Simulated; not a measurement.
# Yb2Ce2Bi5, revPBE: a self-consistent calculation at fixed positions

Program: an electronic-structure code (development build), plane waves with its own PAW datasets. The cell is a crystal's, with a point defect. It was generated, and needn't be a real material.

## Input

Lengths are in Å, energies in eV and positions fractional. Keys for the starting density, mixing and convergence are left out.

```yaml
crystal:
  lattice:
    - [4.083229, 0.027837, -0.012732]
    - [1.996418, -6.827832, 0.113797]
    - [0.031281, 0.181832, -9.967136]
  atoms:
    - { symbol: Yb, position: [0.008121, 0.995459, 0.00606] }
    - { symbol: Yb, position: [0.000456, 0.004442, 0.497177] }
    - { symbol: Ce, position: [0.762873, 0.498705, 0.749244] }
    - { symbol: Ce, position: [0.277998, 0.493983, 0.250891] }
    - { symbol: Bi, position: [0.090616, 0.830329, 0.73582] }
    - { symbol: Bi, position: [0.368191, 0.277165, 0.94167] }
    - { symbol: Bi, position: [0.645617, 0.711131, 0.441581] }
    - { symbol: Bi, position: [0.64575, 0.712261, 0.066278] }
    - { symbol: Bi, position: [0.34732, 0.294707, 0.559146] }
kpoints:
  mp_grid: { grid: [5, 3, 2], shift: [0.0, 0.5, 0.0] }
magnetization:
  spin_polarized: false
scf:
  occupations: { method: fermi_dirac }
  lower_state_search: "off"
hamiltonian:
  pseudopotentials: { kind: paw }
  xc: revpbe
basis:
  ecutwfc: 420
```

## Result

- Free energy: -102811.8804 eV per cell, -11423.5423 eV per atom (its zero depends on the PAW datasets)
- Energy extrapolated to zero smearing: -102811.5911 eV per cell
- Valence electrons: 147
- k-points at the start of the run: 16
- Spin: not polarised

Electrons near each atom are the smooth valence density's integral over a sphere (radii in Å: Yb 1.40, Ce 1.40, Bi 1.40). The spheres may overlap, only waves up to 11 Å⁻¹ are summed, and the values aren't ionic charges.

| Atom | Electrons |
|---|---|
| Yb 1 | 22.23 |
| Yb 2 | 22.29 |
| Ce 3 | 9.43 |
| Ce 4 | 9.36 |
| Bi 5 | 13.11 |
| Bi 6 | 13.04 |
| Bi 7 | 13.04 |
| Bi 8 | 13.04 |
| Bi 9 | 13.09 |

Long-wave Fourier components of the smooth valence density, as its integral over the cell times exp(-iG·r), in electrons:

| h k l | d, Å | Re | Im |
|---|---|---|---|
| 0 0 1 | 9.962 | -1.61 | 12.2 |
| 0 1 0 | 6.838 | 18.6 | 11.1 |
| 0 1 -1 | 5.734 | -6.06 | -5.34 |
| 0 1 1 | 5.546 | 7.78 | 4.76 |
| 0 0 2 | 4.981 | 46.8 | -3.80 |
| 0 1 -2 | 4.096 | 37.6 | -8.75 |
| 0 1 2 | 3.959 | 41.8 | -10.1 |
| 1 0 0 | 3.927 | 20.4 | -6.20 |
| 1 1 0 | 3.898 | 21.6 | 3.95 |
| 1 0 1 | 3.673 | 2.66 | 9.06 |
| 1 1 -1 | 3.636 | 3.09 | -6.40 |
| 1 0 -1 | 3.633 | -5.82 | -8.62 |
| 1 1 1 | 3.624 | -4.24 | 6.50 |
| 0 2 0 | 3.419 | 9.43 | 7.66 |

This state isn't known to be the ground state.
